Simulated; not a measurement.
# Rh4Si4Nb4, PBE: a self-consistent calculation at fixed positions

Program: an electronic-structure code (development build), plane waves with its own PAW datasets. The cell is a slab in vacuum. It was generated, and needn't be a real material.

## Input

Lengths are in Å, energies in eV and positions fractional. Keys for the starting density, mixing and convergence are left out.

```yaml
crystal:
  lattice:
    - [6.500623, 0.0, 0.0]
    - [0.474513, -7.326085, 0.0]
    - [0.0, 0.0, 19.02897136]
  atoms:
    - { symbol: Rh, position: [0.147769, 0.54757, 0.45172325] }
    - { symbol: Rh, position: [0.343729, 0.037537, 0.54752888] }
    - { symbol: Rh, position: [0.65448, 0.931501, 0.44977694] }
    - { symbol: Rh, position: [0.862527, 0.434455, 0.54944247] }
    - { symbol: Si, position: [0.777673, 0.62027, 0.45245333] }
    - { symbol: Si, position: [0.716747, 0.125758, 0.55331269] }
    - { symbol: Si, position: [0.267731, 0.877024, 0.45085943] }
    - { symbol: Si, position: [0.223517, 0.360864, 0.54833128] }
    - { symbol: Nb, position: [0.017526, 0.160487, 0.45263068] }
    - { symbol: Nb, position: [0.474188, 0.64803, 0.5502661] }
    - { symbol: Nb, position: [0.524226, 0.331835, 0.44668731] }
    - { symbol: Nb, position: [0.958155, 0.814632, 0.54921289] }
kpoints:
  mp_grid: { grid: [3, 3, 1], shift: [0.0, 0.0, 0.0] }
magnetization:
  spin_polarized: true
scf:
  occupations: { method: fermi_dirac, width: 0.0284 }
hamiltonian:
  pseudopotentials: { kind: paw }
  xc: pbe
efield:
  axis: 3
  dipole_correction: true
basis:
  ecutwfc: 420
```

## Result

- Free energy: -46357.4772 eV per cell, -3863.1231 eV per atom (its zero depends on the PAW datasets)
- Energy extrapolated to zero smearing: -46357.4574 eV per cell
- Valence electrons: 136
- k-points at the start of the run: 5
- Spin: collinear, with every site's spin moment under 0.01 μB

Electrons near each atom are the smooth valence density's integral over a sphere (radii in Å: Rh 1.40, Si 1.40, Nb 1.40). The spheres may overlap, only waves up to 11 Å⁻¹ are summed, and the values aren't ionic charges.

| Atom | Electrons |
|---|---|
| Rh 1 | 16.36 |
| Rh 2 | 16.36 |
| Rh 3 | 16.28 |
| Rh 4 | 16.40 |
| Si 5 | 3.69 |
| Si 6 | 3.40 |
| Si 7 | 3.59 |
| Si 8 | 3.65 |
| Nb 9 | 11.14 |
| Nb 10 | 11.10 |
| Nb 11 | 11.09 |
| Nb 12 | 11.12 |

Long-wave Fourier components of the smooth valence density, as its integral over the cell times exp(-iG·r), in electrons:

| h k l | d, Å | Re | Im |
|---|---|---|---|
| 0 0 1 | 19.029 | -127 | -0.13 |
| 0 0 2 | 9.514 | 103 | 0.22 |
| 0 1 0 | 7.326 | -1.52 | 0.96 |
| 0 1 1 | 6.837 | -1.23 | -1.35 |
| 0 1 -1 | 6.837 | 3.98 | -0.54 |
| 1 0 0 | 6.487 | 1.91 | 0.78 |
| 0 0 3 | 6.343 | -70.1 | -0.23 |
| 1 0 1 | 6.140 | -1.75 | -0.02 |
| 1 0 -1 | 6.140 | -2.13 | -1.19 |
| 0 1 2 | 5.805 | 3.81 | 1.61 |
| 0 1 -2 | 5.805 | -5.78 | 0.17 |
| 1 0 2 | 5.360 | 1.62 | -0.85 |
| 1 0 -2 | 5.360 | 2.38 | 1.14 |
| 1 1 0 | 5.020 | -13.9 | -0.92 |

This state isn't known to be the ground state.
